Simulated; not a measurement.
# Mo2Al2Si2, r2SCAN with spin-orbit coupling: a self-consistent calculation at fixed positions

Program: an electronic-structure code (development build), plane waves with its own PAW datasets. The cell is a known structure type with other elements put in, then strained and with its atoms displaced. It was generated, and needn't be a real material.

## Input

Lengths are in Å, energies in eV and positions fractional. Keys for the starting density, mixing and convergence are left out.

```yaml
crystal:
  lattice:
    - [3.493969, -0.008143, -0.010169]
    - [1.764705, -7.478317, -0.062521]
    - [0.009835, -0.025527, -3.354785]
  atoms:
    - { symbol: Mo, position: [0.457529, 0.162875, 0.684158], spin: 2, spin_axis: [-0.00121, 0.84942, 0.52772] }
    - { symbol: Mo, position: [0.576198, 0.846248, 0.240333], spin: 2, spin_axis: [-0.00121, 0.84942, 0.52772] }
    - { symbol: Al, position: [0.161702, 0.613407, 0.849683] }
    - { symbol: Al, position: [0.822968, 0.422859, 0.250467] }
    - { symbol: Si, position: [0.985573, 0.062468, 0.303268] }
    - { symbol: Si, position: [0.026633, 0.957813, 0.756926] }
kpoints:
  mp_grid: { grid: [5, 3, 5], shift: [0.0, 0.5, 0.0] }
magnetization:
  noncollinear: true
  spin_orbit: true
scf:
  occupations: { method: fermi_dirac, width: 0.011 }
hamiltonian:
  pseudopotentials: { kind: paw_fr }
  xc: r2scan
basis:
  ecutwfc: 500
```

## Result

- Free energy: -12275.0892 eV per cell, -2045.8482 eV per atom (its zero depends on the PAW datasets)
- Energy extrapolated to zero smearing: -12275.0887 eV per cell
- Valence electrons: 42
- k-points at the start of the run: 75
- Spin: spinor wavefunctions
- Total spin moment of the cell: about (0.0, 0.0, 0.0) μB

Electrons near each atom are the smooth valence density's integral over a sphere (radii in Å: Mo 1.40, Al 1.40, Si 1.40). The spheres may overlap, only waves up to 11 Å⁻¹ are summed, and the values aren't ionic charges. The spin moments are the program's own, under a smooth weight round each atom that overlaps its neighbours', so an atom can show some of a neighbour's spin and they needn't add up to the total.

| Atom | Electrons | Spin moment (x, y, z), μB |
|---|---|---|
| Mo 1 | 13.25 | 0.00, 0.01, 0.00 |
| Mo 2 | 13.06 | 0.00, 0.02, 0.01 |
| Al 3 | 2.13 | 0.00, 0.00, 0.00 |
| Al 4 | 2.03 | 0.00, 0.00, 0.00 |
| Si 5 | 5.54 | 0.00, 0.00, 0.00 |
| Si 6 | 5.44 | 0.00, 0.00, 0.00 |

Long-wave Fourier components of the smooth valence density, as its integral over the cell times exp(-iG·r), in electrons:

| h k l | d, Å | Re | Im |
|---|---|---|---|
| 0 1 0 | 7.473 | 16.2 | -0.36 |
| 0 2 0 | 3.737 | -3.87 | -0.19 |
| 1 1 0 | 3.406 | -10.9 | 1.62 |
| 1 0 0 | 3.399 | -12.4 | 1.67 |
| 0 0 1 | 3.354 | -3.01 | -0.76 |
| 0 1 1 | 3.078 | 9.42 | 3.20 |
| 0 1 -1 | 3.043 | -13.5 | 4.00 |
| 1 2 0 | 2.867 | 2.02 | -0.33 |
| 1 -1 0 | 2.854 | -1.86 | 0.17 |
| 0 2 1 | 2.515 | 11.4 | 2.41 |
| 0 3 0 | 2.491 | -11.3 | 0.79 |
| 0 2 -1 | 2.478 | -9.52 | 3.05 |
| 1 1 1 | 2.401 | -5.44 | -0.38 |
| 1 0 1 | 2.390 | 5.94 | 0.79 |

This state isn't known to be the ground state.
